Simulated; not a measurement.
# Si4Dy2, PBE: a self-consistent calculation at fixed positions

Program: an electronic-structure code (development build), plane waves with its own PAW datasets. The cell matches entry 4343677 of the Crystallography Open Database, at 1.008 times its volume per atom.

## Input

Lengths are in Å, energies in eV and positions fractional. Keys for the starting density, mixing and convergence are left out.

```yaml
crystal:
  lattice:
    - [3.83958183, 0.0, 4.13030734]
    - [-1.91979091, 3.32517811, 0.0]
    - [3.83958183, 0.0, -4.13030734]
  atoms:
    - { symbol: Si, position: [0.41665, 0.6667, 0.91665] }
    - { symbol: Si, position: [0.91665, 0.6667, 0.41665] }
    - { symbol: Si, position: [0.0833, 0.3333, 0.5833] }
    - { symbol: Si, position: [0.5833, 0.3333, 0.0833] }
    - { symbol: Dy, position: [0.0, 0.0, 0.0], spin: 5.0 }
    - { symbol: Dy, position: [0.5, 0.0, 0.5], spin: -5.0 }
kpoints:
  mp_grid: { grid: [4, 5, 4], shift: [0.0, 0.0, 0.0] }
magnetization:
  spin_polarized: true
scf:
  occupations: { method: gaussian, width: 0.0273 }
hamiltonian:
  pseudopotentials: { kind: paw }
  xc: pbe
basis:
  ecutwfc: 420
```

## Result

- Free energy: -23756.7548 eV per cell, -3959.4591 eV per atom (its zero depends on the PAW datasets)
- Energy extrapolated to zero smearing: -23756.7538 eV per cell
- Valence electrons: 56
- k-points at the start of the run: 42 (the crystal's symmetry wasn't imposed)
- Spin: collinear
- Total spin moment of the cell: about 0.0 μB

Electrons near each atom are the smooth valence density's integral over a sphere (radii in Å: Si 1.40, Dy 1.40). The spheres may overlap, only waves up to 11 Å⁻¹ are summed, and the values aren't ionic charges. The spin moments are the program's own, from other spheres that don't overlap.

| Atom | Electrons | Spin moment, μB |
|---|---|---|
| Si 1 | 3.94 | 0.00 |
| Si 2 | 3.94 | 0.00 |
| Si 3 | 3.94 | 0.00 |
| Si 4 | 3.94 | 0.00 |
| Dy 5 | 17.96 | 4.61 |
| Dy 6 | 17.96 | -4.61 |

Long-wave Fourier components of the smooth valence density, as the integral over the cell of the density times exp(-iG·r), in electrons:

| h k l | d, Å | Re | Im |
|---|---|---|---|
| 1 0 -1 | 4.130 | 22.2 | 0.00 |
| 0 1 0 | 3.325 | 24.1 | 0.00 |
| 1 0 1 | 3.325 | 24.1 | 0.00 |
| 1 -1 1 | 3.325 | 24.1 | 0.00 |
| 1 1 -1 | 2.590 | 23.7 | 0.00 |
| 1 -1 -1 | 2.590 | 23.7 | 0.00 |
| 0 0 2 | 2.590 | 23.7 | 0.00 |
| 2 0 0 | 2.590 | 23.7 | 0.00 |
| 0 1 -2 | 2.590 | 23.7 | 0.00 |
| 2 -1 0 | 2.590 | 23.7 | 0.00 |
| 2 0 -2 | 2.065 | 18.2 | 0.00 |
| 1 1 1 | 1.920 | 16.1 | 0.00 |
| 1 -2 1 | 1.920 | 16.1 | 0.00 |
| 2 -1 2 | 1.920 | 16.1 | 0.00 |

This state isn't known to be the ground state. An open f shell has many self-consistent states, and a run often ends in a higher one.
